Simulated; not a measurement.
# Sr2O4Cu2, r2SCAN: a self-consistent calculation at fixed positions

Program: an electronic-structure code (development build), plane waves with its own PAW datasets. The cell is a known structure type with other elements put in, at an estimated volume. It was generated, and needn't be a real material.

## Input

Lengths are in Å, energies in eV and positions fractional. Keys for the starting density, mixing and convergence are left out.

```yaml
crystal:
  lattice:
    - [1.799982, 3.117656, 0.0]
    - [-1.799982, 3.117656, 0.0]
    - [0.0, 0.0, 11.600417]
  atoms:
    - { symbol: Sr, position: [0.0, 0.0, 0.0] }
    - { symbol: Sr, position: [0.0, 0.0, 0.5] }
    - { symbol: O, position: [0.3333, 0.3334, 0.0905] }
    - { symbol: O, position: [0.6666, 0.6667, 0.5905] }
    - { symbol: O, position: [0.3333, 0.3334, 0.4095] }
    - { symbol: O, position: [0.6667, 0.6667, 0.9095] }
    - { symbol: Cu, position: [0.3333, 0.3334, 0.25] }
    - { symbol: Cu, position: [0.6666, 0.6667, 0.75] }
kpoints:
  mp_grid: { grid: [6, 6, 2], shift: [0.0, 0.0, 0.5] }
magnetization:
  spin_polarized: false
scf:
  occupations: { method: methfessel_paxton, width: 0.0172 }
  lower_state_search: "off"
hamiltonian:
  pseudopotentials: { kind: paw }
  xc: r2scan
basis:
  ecutwfc: 500
```

## Result

- Free energy: -22648.4794 eV per cell, -2831.0599 eV per atom (its zero depends on the PAW datasets)
- Energy extrapolated to zero smearing: -22648.4792 eV per cell
- Valence electrons: 82
- k-points at the start of the run: 36
- Spin: not polarised

Electrons near each atom are the smooth valence density's integral over a sphere (radii in Å: Sr 1.40, O 0.95, Cu 1.40). The spheres may overlap, only waves up to 11 Å⁻¹ are summed, and the values aren't ionic charges.

| Atom | Electrons |
|---|---|
| Sr 1 | 8.32 |
| Sr 2 | 8.32 |
| O 3 | 5.66 |
| O 4 | 5.66 |
| O 5 | 5.66 |
| O 6 | 5.66 |
| Cu 7 | 18.80 |
| Cu 8 | 18.80 |

Long-wave Fourier components of the smooth valence density, as the integral over the cell of the density times exp(-iG·r), in electrons:

| h k l | d, Å | Re | Im |
|---|---|---|---|
| 0 0 2 | 5.800 | -9.61 | 0.00 |
| 0 1 0 | 3.118 | -14.2 | 0.01 |
| 1 0 0 | 3.118 | -14.2 | -0.01 |
| 1 1 0 | 3.118 | -14.1 | 0.00 |
| 0 1 1 | 3.011 | -33.5 | 0.01 |
| 0 1 -1 | 3.011 | 33.5 | -0.01 |
| 1 0 1 | 3.011 | -33.5 | -0.01 |
| 1 0 -1 | 3.011 | 33.6 | 0.01 |
| 1 1 1 | 3.011 | 33.6 | 0.00 |
| 1 1 -1 | 3.011 | -33.6 | 0.00 |
| 0 0 4 | 2.900 | 26.1 | 0.00 |
| 0 1 2 | 2.746 | 18.8 | 0.00 |
| 0 1 -2 | 2.746 | 18.8 | 0.00 |
| 1 0 2 | 2.746 | 18.8 | 0.01 |

This state isn't known to be the ground state.
